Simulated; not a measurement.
# LaSb2O4Mo, r2SCAN with spin-orbit coupling: a self-consistent calculation at fixed positions

Program: an electronic-structure code (development build), plane waves with its own PAW datasets. The cell is a known structure type with other elements put in, at an estimated volume. It was generated, and needn't be a real material.

## Input

Lengths are in Å, energies in eV and positions fractional. Keys for the starting density, mixing and convergence are left out.

```yaml
crystal:
  lattice:
    - [3.727315, 0.0, 0.0]
    - [0.0, 3.727315, 0.0]
    - [0.0, 0.0, 8.995489]
  atoms:
    - { symbol: La, position: [0.0, 0.0, 0.0] }
    - { symbol: Sb, position: [0.5, 0.5, 0.7344] }
    - { symbol: Sb, position: [0.5, 0.5, 0.2656] }
    - { symbol: O, position: [0.5, 0.0, 0.847] }
    - { symbol: O, position: [0.0, 0.5, 0.847] }
    - { symbol: O, position: [0.5, 0.0, 0.153] }
    - { symbol: O, position: [0.0, 0.5, 0.153] }
    - { symbol: Mo, position: [0.0, 0.0, 0.5], spin: 2, spin_axis: [0.0, 0.0, 1.0] }
kpoints:
  mp_grid: { grid: [5, 5, 2], shift: [0.5, 0.5, 0.5] }
magnetization:
  noncollinear: true
  spin_orbit: true
scf:
  occupations: { method: fermi_dirac }
hamiltonian:
  pseudopotentials: { kind: paw_fr }
  xc: r2scan
basis:
  ecutwfc: 500
```

## Result

- Free energy: -26461.7986 eV per cell, -3307.7248 eV per atom (its zero depends on the PAW datasets)
- Energy extrapolated to zero smearing: -26461.7643 eV per cell
- Valence electrons: 79
- k-points at the start of the run: 6
- Spin: spinor wavefunctions
- Total spin moment of the cell: about (0.0, 0.0, 4.1) μB

Electrons near each atom are the smooth valence density's integral over a sphere (radii in Å: La 1.40, Sb 1.40, O 0.95, Mo 1.40). The spheres may overlap, only waves up to 11 Å⁻¹ are summed, and the values aren't ionic charges. The spin moments are the program's own, under a smooth weight round each atom that overlaps its neighbours', so an atom can show some of a neighbour's spin and they needn't add up to the total.

| Atom | Electrons | Spin moment (x, y, z), μB |
|---|---|---|
| La 1 | 8.64 | 0.00, 0.00, 0.01 |
| Sb 2 | 13.16 | 0.00, 0.00, 0.05 |
| Sb 3 | 13.16 | 0.00, 0.00, 0.05 |
| O 4 | 5.83 | 0.00, 0.00, 0.05 |
| O 5 | 5.83 | 0.00, 0.00, 0.05 |
| O 6 | 5.83 | 0.00, 0.00, 0.05 |
| O 7 | 5.83 | 0.00, 0.00, 0.05 |
| Mo 8 | 12.20 | 0.00, 0.00, 2.46 |

Long-wave Fourier components of the smooth valence density, as its integral over the cell times exp(-iG·r), in electrons:

| h k l | d, Å | Re | Im |
|---|---|---|---|
| 0 0 1 | 8.995 | 7.26 | 0.00 |
| 0 0 2 | 4.498 | -12.2 | 0.00 |
| 0 1 0 | 3.727 | -5.48 | 0.00 |
| 1 0 0 | 3.727 | -5.48 | 0.00 |
| 0 1 1 | 3.443 | -1.50 | 0.00 |
| 0 1 -1 | 3.443 | -1.50 | 0.00 |
| 1 0 1 | 3.443 | -1.50 | 0.00 |
| 1 0 -1 | 3.443 | -1.50 | 0.00 |
| 0 0 3 | 2.998 | -15.9 | 0.00 |
| 0 1 2 | 2.870 | 27.8 | 0.00 |
| 0 1 -2 | 2.870 | 27.8 | 0.00 |
| 1 0 2 | 2.870 | 27.8 | 0.00 |
| 1 0 -2 | 2.870 | 27.8 | 0.00 |
| 1 1 0 | 2.636 | 8.94 | 0.00 |

This state isn't known to be the ground state.
